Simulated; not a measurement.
# ErSi2Au2, PBE: a self-consistent calculation at fixed positions

Program: an electronic-structure code (development build), plane waves with its own PAW datasets. The cell is a known structure type with other elements put in, then strained and with its atoms displaced. It was generated, and needn't be a real material.

## Input

Lengths are in Å, energies in eV and positions fractional. Keys for the starting density, mixing and convergence are left out.

```yaml
crystal:
  lattice:
    - [0.047857, 4.299316, -0.00586]
    - [4.015749, 0.047857, -0.030437]
    - [2.068261, 2.180606, -4.915287]
  atoms:
    - { symbol: Er, position: [0.997907, 0.007644, 0.999678] }
    - { symbol: Si, position: [0.390953, 0.394345, 0.221404] }
    - { symbol: Si, position: [0.613816, 0.602684, 0.78256] }
    - { symbol: Au, position: [0.742881, 0.253518, 0.496583] }
    - { symbol: Au, position: [0.247635, 0.751387, 0.497362] }
kpoints:
  mp_grid: { grid: [5, 5, 4], shift: [0.5, 0.5, 0.5] }
magnetization:
  spin_polarized: false
scf:
  occupations: { method: fermi_dirac }
  lower_state_search: "off"
hamiltonian:
  pseudopotentials: { kind: paw }
  xc: pbe
basis:
  ecutwfc: 420
```

## Result

- Free energy: -39658.5938 eV per cell, -7931.7188 eV per atom (its zero depends on the PAW datasets)
- Energy extrapolated to zero smearing: -39658.3184 eV per cell
- Valence electrons: 68
- k-points at the start of the run: 50
- Spin: not polarised

Electrons near each atom are the smooth valence density's integral over a sphere (radii in Å: Er 1.40, Si 1.40, Au 1.40). The spheres may overlap, only waves up to 11 Å⁻¹ are summed, and the values aren't ionic charges.

| Atom | Electrons |
|---|---|
| Er 1 | 20.05 |
| Si 2 | 3.96 |
| Si 3 | 3.89 |
| Au 4 | 18.18 |
| Au 5 | 18.19 |

Long-wave Fourier components of the smooth valence density, as its integral over the cell times exp(-iG·r), in electrons:

| h k l | d, Å | Re | Im |
|---|---|---|---|
| 0 0 1 | 4.897 | -11.9 | -0.57 |
| 1 0 1 | 3.940 | 14.3 | 0.36 |
| 1 0 0 | 3.932 | 13.5 | 0.26 |
| 0 1 1 | 3.734 | 13.9 | -0.76 |
| 0 1 0 | 3.695 | 13.4 | -0.81 |
| 1 1 1 | 2.968 | -6.62 | -1.30 |
| 1 -1 0 | 2.901 | -6.55 | -0.21 |
| 1 0 2 | 2.603 | 13.3 | 0.18 |
| 1 0 -1 | 2.597 | 13.9 | 0.15 |
| 1 1 2 | 2.553 | 33.0 | 0.64 |
| 0 1 2 | 2.552 | 13.4 | -0.58 |
| 1 1 0 | 2.524 | 32.7 | -0.16 |
| 0 1 -1 | 2.514 | 13.3 | -0.64 |
| 1 -1 -1 | 2.506 | 32.3 | 1.26 |

This state isn't known to be the ground state.
